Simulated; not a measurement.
# RbTaO3, PBE: a self-consistent calculation at fixed positions

Program: an electronic-structure code (development build), plane waves with its own PAW datasets. The cell is a known structure type with other elements put in, then strained and with its atoms displaced. It was generated, and needn't be a real material.

## Input

Lengths are in Å, energies in eV and positions fractional. Keys for the starting density, mixing and convergence are left out.

```yaml
crystal:
  lattice:
    - [-3.91781, 0.025194, 0.047904]
    - [-0.016813, -3.018138, 2.906089]
    - [-0.053562, 3.038609, 2.926414]
  atoms:
    - { symbol: Rb, position: [0.962355, 0.014861, 0.026364] }
    - { symbol: Ta, position: [0.506432, 0.531803, 0.514484] }
    - { symbol: O, position: [0.014317, 0.452249, 0.470886] }
    - { symbol: O, position: [0.470249, 0.950387, 0.466785] }
    - { symbol: O, position: [0.506004, 0.492998, 0.955803] }
kpoints:
  mp_grid: { grid: [5, 4, 4], shift: [0.5, 0.0, 0.0] }
magnetization:
  spin_polarized: false
scf:
  occupations: { method: methfessel_paxton, width: 0.0961 }
  lower_state_search: "off"
hamiltonian:
  pseudopotentials: { kind: paw }
  xc: pbe
basis:
  ecutwfc: 420
```

## Result

- Free energy: -14906.8506 eV per cell, -2981.3701 eV per atom (its zero depends on the PAW datasets)
- Energy extrapolated to zero smearing: -14906.8506 eV per cell
- Valence electrons: 40
- k-points at the start of the run: 42
- Spin: not polarised

Electrons near each atom are the smooth valence density's integral over a sphere (radii in Å: Rb 1.40, Ta 1.40, O 0.95). The spheres may overlap, only waves up to 11 Å⁻¹ are summed, and the values aren't ionic charges.

| Atom | Electrons |
|---|---|
| Rb 1 | 7.58 |
| Ta 2 | 12.06 |
| O 3 | 5.78 |
| O 4 | 5.81 |
| O 5 | 5.74 |

Long-wave Fourier components of the smooth valence density, as the integral over the cell of the density times exp(-iG·r), in electrons:

| h k l | d, Å | Re | Im |
|---|---|---|---|
| 0 0 1 | 4.215 | -8.06 | -0.73 |
| 0 1 0 | 4.187 | -7.91 | 1.04 |
| 1 0 0 | 3.917 | -7.83 | 0.39 |
| 0 1 -1 | 3.028 | 6.21 | 0.72 |
| 0 1 1 | 2.916 | 5.77 | -4.45 |
| 1 0 1 | 2.907 | 5.49 | -0.34 |
| 1 1 0 | 2.873 | 6.07 | -3.94 |
| 1 -1 0 | 2.848 | 5.63 | 4.15 |
| 1 0 -1 | 2.832 | 5.58 | 4.31 |
| 1 -1 1 | 2.410 | 9.29 | 0.41 |
| 1 1 -1 | 2.381 | 8.95 | 1.75 |
| 1 1 1 | 2.366 | 8.18 | 6.45 |
| 1 -1 -1 | 2.312 | 7.80 | -4.39 |
| 0 0 2 | 2.107 | 14.7 | 2.88 |

This state isn't known to be the ground state.
